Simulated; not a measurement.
# Ba4Ca2Te2O12, PBE: a self-consistent calculation at fixed positions

Program: an electronic-structure code (development build), plane waves with its own PAW datasets. The cell is disordered. It was generated, and needn't be a real material.

## Input

Lengths are in Å, energies in eV and positions fractional. Keys for the starting density, mixing and convergence are left out.

```yaml
crystal:
  lattice:
    - [6.53807, 1.377519, -0.217133]
    - [-0.443404, 6.426278, -0.440691]
    - [0.635387, 0.302998, 7.689866]
  atoms:
    - { symbol: Ba, position: [0.469574, 0.863389, 0.279724] }
    - { symbol: Ba, position: [0.489048, 0.395535, 0.516325] }
    - { symbol: Ba, position: [0.921399, 0.062999, 0.728623] }
    - { symbol: Ba, position: [0.978174, 0.867134, 0.150794] }
    - { symbol: Ca, position: [0.128392, 0.466484, 0.872512] }
    - { symbol: Ca, position: [0.443269, 0.069224, 0.881238] }
    - { symbol: Te, position: [0.449318, 0.4169, 0.12053] }
    - { symbol: Te, position: [0.687786, 0.49848, 0.857974] }
    - { symbol: O, position: [0.961851, 0.274659, 0.108515] }
    - { symbol: O, position: [0.780594, 0.477157, 0.190895] }
    - { symbol: O, position: [0.899528, 0.58531, 0.656539] }
    - { symbol: O, position: [0.388317, 0.672749, 0.944319] }
    - { symbol: O, position: [0.80796, 0.708558, 0.425202] }
    - { symbol: O, position: [0.917541, 0.224632, 0.418439] }
    - { symbol: O, position: [0.300713, 0.017374, 0.598941] }
    - { symbol: O, position: [0.70454, 0.775908, 0.632006] }
    - { symbol: O, position: [0.56407, 0.003085, 0.583365] }
    - { symbol: O, position: [0.217415, 0.193406, 0.129359] }
    - { symbol: O, position: [0.45109, 0.786485, 0.625958] }
    - { symbol: O, position: [0.241466, 0.77468, 0.758888] }
kpoints:
  mp_grid: { grid: [3, 3, 3], shift: [0.5, 0.0, 0.5] }
magnetization:
  spin_polarized: false
scf:
  occupations: { method: gaussian, width: 0.1487 }
  lower_state_search: "off"
hamiltonian:
  pseudopotentials: { kind: paw }
  xc: pbe
basis:
  ecutwfc: 420
```

## Result

- Free energy: -48173.9418 eV per cell, -2408.6971 eV per atom (its zero depends on the PAW datasets)
- Energy extrapolated to zero smearing: -48173.8825 eV per cell
- Valence electrons: 164
- k-points at the start of the run: 14
- Spin: not polarised

Electrons near each atom are the smooth valence density's integral over a sphere (radii in Å: Ba 1.40, Ca 1.40, Te 1.40, O 0.95). The spheres may overlap, only waves up to 11 Å⁻¹ are summed, and the values aren't ionic charges.

| Atom | Electrons |
|---|---|
| Ba 1 | 7.47 |
| Ba 2 | 7.46 |
| Ba 3 | 7.49 |
| Ba 4 | 7.40 |
| Ca 5 | 8.65 |
| Ca 6 | 8.64 |
| Te 7 | 14.39 |
| Te 8 | 14.34 |
| O 9 | 5.42 |
| O 10 | 5.42 |
| O 11 | 5.53 |
| O 12 | 5.61 |
| O 13 | 5.43 |
| O 14 | 5.36 |
| O 15 | 5.52 |
| O 16 | 5.53 |
| O 17 | 5.62 |
| O 18 | 5.55 |
| O 19 | 5.57 |
| O 20 | 5.52 |

Long-wave Fourier components of the smooth valence density, as its integral over the cell times exp(-iG·r), in electrons:

| h k l | d, Å | Re | Im |
|---|---|---|---|
| 0 0 1 | 7.703 | 11.5 | 16.2 |
| 1 0 0 | 6.607 | -19.9 | 6.37 |
| 0 1 0 | 6.387 | -13.9 | 2.95 |
| 1 0 1 | 5.175 | -0.76 | -18.1 |
| 0 1 -1 | 5.024 | -7.28 | -15.7 |
| 1 1 0 | 4.958 | -2.08 | -22.0 |
| 1 0 -1 | 4.869 | 0.62 | -9.05 |
| 0 1 1 | 4.816 | -35.3 | -10.6 |
| 1 -1 0 | 4.296 | 7.10 | -7.87 |
| 1 1 1 | 4.194 | 17.0 | -2.90 |
| 1 1 -1 | 4.145 | 7.59 | 7.50 |
| 1 -1 1 | 3.867 | 8.09 | -19.4 |
| 0 0 2 | 3.851 | -4.32 | -16.1 |
| 1 -1 -1 | 3.647 | 3.43 | 12.9 |

This state isn't known to be the ground state.
